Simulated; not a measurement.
# FeSmO3, PBE: a self-consistent calculation at fixed positions

Program: an electronic-structure code (development build), plane waves with its own PAW datasets. The cell is a known structure type with other elements put in, at an estimated volume. It was generated, and needn't be a real material.

## Input

Lengths are in Å, energies in eV and positions fractional. Keys for the starting density, mixing and convergence are left out.

```yaml
crystal:
  lattice:
    - [3.726633, 0.0, 0.0]
    - [0.0, 3.726633, 0.0]
    - [0.0, 0.0, 3.726633]
  atoms:
    - { symbol: Fe, position: [0.5, 0.5, 0.5] }
    - { symbol: Sm, position: [0.0, 0.0, 0.0] }
    - { symbol: O, position: [0.5, 0.5, 0.0] }
    - { symbol: O, position: [0.0, 0.5, 0.5] }
    - { symbol: O, position: [0.5, 0.0, 0.5] }
kpoints:
  mp_grid: { grid: [5, 5, 5], shift: [0.5, 0.5, 0.5] }
magnetization:
  spin_polarized: false
scf:
  occupations: { method: gaussian, width: 0.0149 }
  lower_state_search: "off"
hamiltonian:
  pseudopotentials: { kind: paw }
  xc: pbe
basis:
  ecutwfc: 420
```

## Result

- Free energy: -14425.5869 eV per cell, -2885.1174 eV per atom (its zero depends on the PAW datasets)
- Energy extrapolated to zero smearing: -14425.5849 eV per cell
- Valence electrons: 50
- k-points at the start of the run: 10
- Spin: not polarised

Electrons near each atom are the smooth valence density's integral over a sphere (radii in Å: Fe 1.40, Sm 1.40, O 0.95). The spheres may overlap, only waves up to 11 Å⁻¹ are summed, and the values aren't ionic charges.

| Atom | Electrons |
|---|---|
| Fe 1 | 17.56 |
| Sm 2 | 13.64 |
| O 3 | 5.75 |
| O 4 | 5.75 |
| O 5 | 5.75 |

Long-wave Fourier components of the smooth valence density, as the integral over the cell of the density times exp(-iG·r), in electrons:

| h k l | d, Å | Re | Im |
|---|---|---|---|
| 0 0 1 | 3.727 | -7.18 | 0.00 |
| 0 1 0 | 3.727 | -7.18 | 0.00 |
| 1 0 0 | 3.727 | -7.18 | 0.00 |
| 0 1 1 | 2.635 | 13.9 | 0.00 |
| 0 1 -1 | 2.635 | 13.9 | 0.00 |
| 1 0 1 | 2.635 | 13.9 | 0.00 |
| 1 0 -1 | 2.635 | 13.9 | 0.00 |
| 1 1 0 | 2.635 | 13.9 | 0.00 |
| 1 -1 0 | 2.635 | 13.9 | 0.00 |
| 1 1 1 | 2.152 | 6.74 | 0.00 |
| 1 1 -1 | 2.152 | 6.74 | 0.00 |
| 1 -1 1 | 2.152 | 6.74 | 0.00 |
| 1 -1 -1 | 2.152 | 6.74 | 0.00 |
| 0 0 2 | 1.863 | 20.3 | 0.00 |

This state isn't known to be the ground state. Spin polarisation was switched off, and a magnetic state may lie much lower.
